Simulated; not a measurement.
# Th4Ga2, PBE: a self-consistent calculation at fixed positions

Program: an electronic-structure code (development build), plane waves with its own PAW datasets. The cell is a known structure type with other elements put in, then strained and with its atoms displaced. It was generated, and needn't be a real material.

## Input

Lengths are in Å, energies in eV and positions fractional. Keys for the starting density, mixing and convergence are left out.

```yaml
crystal:
  lattice:
    - [2.602158, 4.470301, 0.028391]
    - [-2.808508, 4.589437, -0.036438]
    - [0.07906, -0.005665, 6.648275]
  atoms:
    - { symbol: Th, position: [0.309926, 0.327762, 0.749944] }
    - { symbol: Th, position: [0.664968, 0.658513, 0.256047] }
    - { symbol: Th, position: [0.0071, 0.983706, 0.00342] }
    - { symbol: Th, position: [0.002413, 0.003042, 0.499602] }
    - { symbol: Ga, position: [0.305375, 0.364415, 0.275226] }
    - { symbol: Ga, position: [0.655767, 0.657035, 0.744163] }
kpoints:
  mp_grid: { grid: [4, 4, 3], shift: [0.5, 0.0, 0.0] }
magnetization:
  spin_polarized: false
scf:
  occupations: { method: fermi_dirac }
  lower_state_search: "off"
hamiltonian:
  pseudopotentials: { kind: paw }
  xc: pbe
basis:
  ecutwfc: 420
```

## Result

- Free energy: -60501.9562 eV per cell, -10083.6594 eV per atom (its zero depends on the PAW datasets)
- Energy extrapolated to zero smearing: -60501.8253 eV per cell
- Valence electrons: 74
- k-points at the start of the run: 24
- Spin: not polarised

Electrons near each atom are the smooth valence density's integral over a sphere (radii in Å: Th 1.40, Ga 1.40). The spheres may overlap, only waves up to 11 Å⁻¹ are summed, and the values aren't ionic charges.

| Atom | Electrons |
|---|---|
| Th 1 | 8.63 |
| Th 2 | 8.61 |
| Th 3 | 8.65 |
| Th 4 | 8.67 |
| Ga 5 | 12.09 |
| Ga 6 | 12.06 |

Long-wave Fourier components of the smooth valence density, as its integral over the cell times exp(-iG·r), in electrons:

| h k l | d, Å | Re | Im |
|---|---|---|---|
| 0 0 1 | 6.647 | -2.70 | -0.08 |
| 0 1 0 | 4.735 | -6.14 | 1.20 |
| 1 0 0 | 4.552 | -1.82 | -2.15 |
| 1 1 0 | 4.527 | -3.08 | -1.33 |
| 0 1 -1 | 3.896 | 7.53 | 0.14 |
| 0 1 1 | 3.818 | -4.95 | 2.75 |
| 1 0 1 | 3.791 | -6.97 | -0.74 |
| 1 1 -1 | 3.743 | -8.00 | -0.01 |
| 1 1 1 | 3.740 | 10.0 | -0.69 |
| 1 0 -1 | 3.722 | 8.80 | 2.46 |
| 0 0 2 | 3.323 | -18.9 | 2.47 |
| 0 1 -2 | 2.748 | 17.0 | 1.05 |
| 1 0 2 | 2.710 | 18.8 | -0.19 |
| 1 -1 0 | 2.703 | 28.3 | 2.94 |

This state isn't known to be the ground state.
